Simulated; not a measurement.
# Ag6Sb4, a composed functional: a self-consistent calculation at fixed positions

Program: an electronic-structure code (development build), plane waves with its own PAW datasets. The cell is a known structure type with other elements put in, then strained and with its atoms displaced. It was generated, and needn't be a real material.

## Input

Lengths are in Å, energies in eV and positions fractional. Keys for the starting density, mixing and convergence are left out.

```yaml
crystal:
  lattice:
    - [6.716589, -0.030787, -0.24095]
    - [-0.030787, 6.713942, -0.108345]
    - [-0.24095, -0.108345, 6.44277]
  atoms:
    - { symbol: Ag, position: [0.032402, 0.496086, 0.503571] }
    - { symbol: Ag, position: [0.013037, 0.499947, 0.01033] }
    - { symbol: Ag, position: [0.494896, 0.005791, 0.509485] }
    - { symbol: Ag, position: [0.00607, 0.997314, 0.488324] }
    - { symbol: Ag, position: [0.489464, 0.001532, 0.994381] }
    - { symbol: Ag, position: [0.494085, 0.506555, 0.989818] }
    - { symbol: Sb, position: [0.265668, 0.255976, 0.253214] }
    - { symbol: Sb, position: [0.247633, 0.744149, 0.726904] }
    - { symbol: Sb, position: [0.748976, 0.747433, 0.26279] }
    - { symbol: Sb, position: [0.779598, 0.250002, 0.72457] }
kpoints:
  mp_grid: { grid: [2, 2, 2], shift: [0, 0, 0] }
magnetization:
  spin_polarized: false
scf:
  occupations: { method: fermi_dirac, width: 0.1444 }
hamiltonian:
  pseudopotentials: { kind: paw }
  xc: { preset: r2scan0, exx: 0.294 }
basis:
  ecutwfc: 500
```

## Result

The hybrid ran on the mesh above. Its free energy and density were then corrected to a 3×3×3 mesh, by adding the change that an r2SCAN run showed between the two meshes.

- Free energy: -71611.7548 eV per cell, -7161.1755 eV per atom (its zero depends on the PAW datasets)
- Valence electrons: 174
- k-points at the start of the run: 8
- Spin: not polarised

Electrons near each atom are the smooth valence density's integral over a sphere (radii in Å: Ag 1.40, Sb 1.40). The spheres may overlap, only waves up to 11 Å⁻¹ are summed, and the values aren't ionic charges.

| Atom | Electrons |
|---|---|
| Ag 1 | 18.13 |
| Ag 2 | 18.00 |
| Ag 3 | 18.05 |
| Ag 4 | 18.06 |
| Ag 5 | 17.97 |
| Ag 6 | 17.97 |
| Sb 7 | 13.02 |
| Sb 8 | 13.09 |
| Sb 9 | 12.99 |
| Sb 10 | 12.99 |

Long-wave Fourier components of the smooth valence density, as its integral over the cell times exp(-iG·r), in electrons:

| h k l | d, Å | Re | Im |
|---|---|---|---|
| 0 1 0 | 6.711 | -1.19 | -0.21 |
| 1 0 0 | 6.703 | 0.87 | -8.08 |
| 0 0 1 | 6.427 | -5.30 | 0.48 |
| 1 0 -1 | 4.819 | -32.2 | 1.35 |
| 1 -1 0 | 4.769 | -31.2 | 4.61 |
| 0 1 -1 | 4.721 | -31.5 | 0.45 |
| 1 1 0 | 4.716 | -31.5 | 2.65 |
| 0 1 1 | 4.566 | -31.2 | 0.87 |
| 1 0 1 | 4.478 | -30.8 | -0.28 |
| 1 1 -1 | 3.947 | -4.92 | -43.1 |
| 1 -1 -1 | 3.883 | 4.74 | 42.1 |
| 1 -1 1 | 3.779 | -1.12 | -42.6 |
| 1 1 1 | 3.673 | 0.34 | 37.6 |
| 0 2 0 | 3.355 | 43.1 | -1.53 |

This state isn't known to be the ground state.
